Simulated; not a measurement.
# Hf8, PBE with spin-orbit coupling: a self-consistent calculation at fixed positions

Program: an electronic-structure code (development build), plane waves with its own PAW datasets. The cell is strained, with displaced atoms. It was generated, and needn't be a real material.

## Input

Lengths are in Å, energies in eV and positions fractional. Keys for the starting density, mixing and convergence are left out.

```yaml
crystal:
  lattice:
    - [-1.787314, 1.765941, 5.344762]
    - [3.536363, -3.548465, 3.555947]
    - [1.78077, 5.326994, 1.769682]
  atoms:
    - { symbol: Hf, position: [0.003134, 0.994055, 0.02663] }
    - { symbol: Hf, position: [0.482211, 0.989707, 0.441508] }
    - { symbol: Hf, position: [0.96947, 0.533864, 0.02143] }
    - { symbol: Hf, position: [0.47437, 0.461462, 0.510685] }
    - { symbol: Hf, position: [0.457851, 0.248684, 0.012798] }
    - { symbol: Hf, position: [0.968634, 0.299924, 0.564845] }
    - { symbol: Hf, position: [0.473358, 0.759173, 0.008235] }
    - { symbol: Hf, position: [0.972854, 0.704059, 0.470817] }
kpoints:
  mp_grid: { grid: [4, 3, 4], shift: [0.5, 0.0, 0.0] }
magnetization:
  noncollinear: true
  spin_orbit: true
scf:
  occupations: { method: fermi_dirac }
hamiltonian:
  pseudopotentials: { kind: paw_fr }
  xc: pbe
basis:
  ecutwfc: 420
```

## Result

- Free energy: -125917.3722 eV per cell, -15739.6715 eV per atom (its zero depends on the PAW datasets)
- Energy extrapolated to zero smearing: -125917.1596 eV per cell
- Valence electrons: 208
- k-points at the start of the run: 24
- Spin: spinor wavefunctions, with every site's spin moment under 0.01 μB

Electrons near each atom are the smooth valence density's integral over a sphere (radii in Å: Hf 1.40). The spheres may overlap, only waves up to 11 Å⁻¹ are summed, and the values aren't ionic charges.

| Atom | Electrons |
|---|---|
| Hf 1 | 23.97 |
| Hf 2 | 24.10 |
| Hf 3 | 24.22 |
| Hf 4 | 24.00 |
| Hf 5 | 23.96 |
| Hf 6 | 24.15 |
| Hf 7 | 24.15 |
| Hf 8 | 24.12 |

Long-wave Fourier components of the smooth valence density, as its integral over the cell times exp(-iG·r), in electrons:

| h k l | d, Å | Re | Im |
|---|---|---|---|
| 0 1 0 | 5.788 | -11.1 | 1.86 |
| 1 0 0 | 5.044 | 0.37 | -3.64 |
| 0 0 1 | 5.031 | 3.10 | -11.4 |
| 1 0 1 | 5.023 | -0.65 | -0.21 |
| 1 1 0 | 4.506 | -16.9 | 2.76 |
| 0 1 -1 | 4.496 | 1.82 | 19.1 |
| 1 1 1 | 3.795 | 17.6 | 4.84 |
| 1 -1 1 | 3.792 | -0.47 | 1.29 |
| 1 -1 0 | 3.350 | -9.37 | -12.9 |
| 0 1 1 | 3.348 | 23.8 | -3.25 |
| 1 1 -1 | 3.042 | -2.19 | -11.1 |
| 1 0 -1 | 2.911 | 2.31 | -11.4 |
| 2 0 1 | 2.906 | 2.42 | -9.14 |
| 1 2 0 | 2.900 | 8.89 | -16.1 |

This state isn't known to be the ground state.
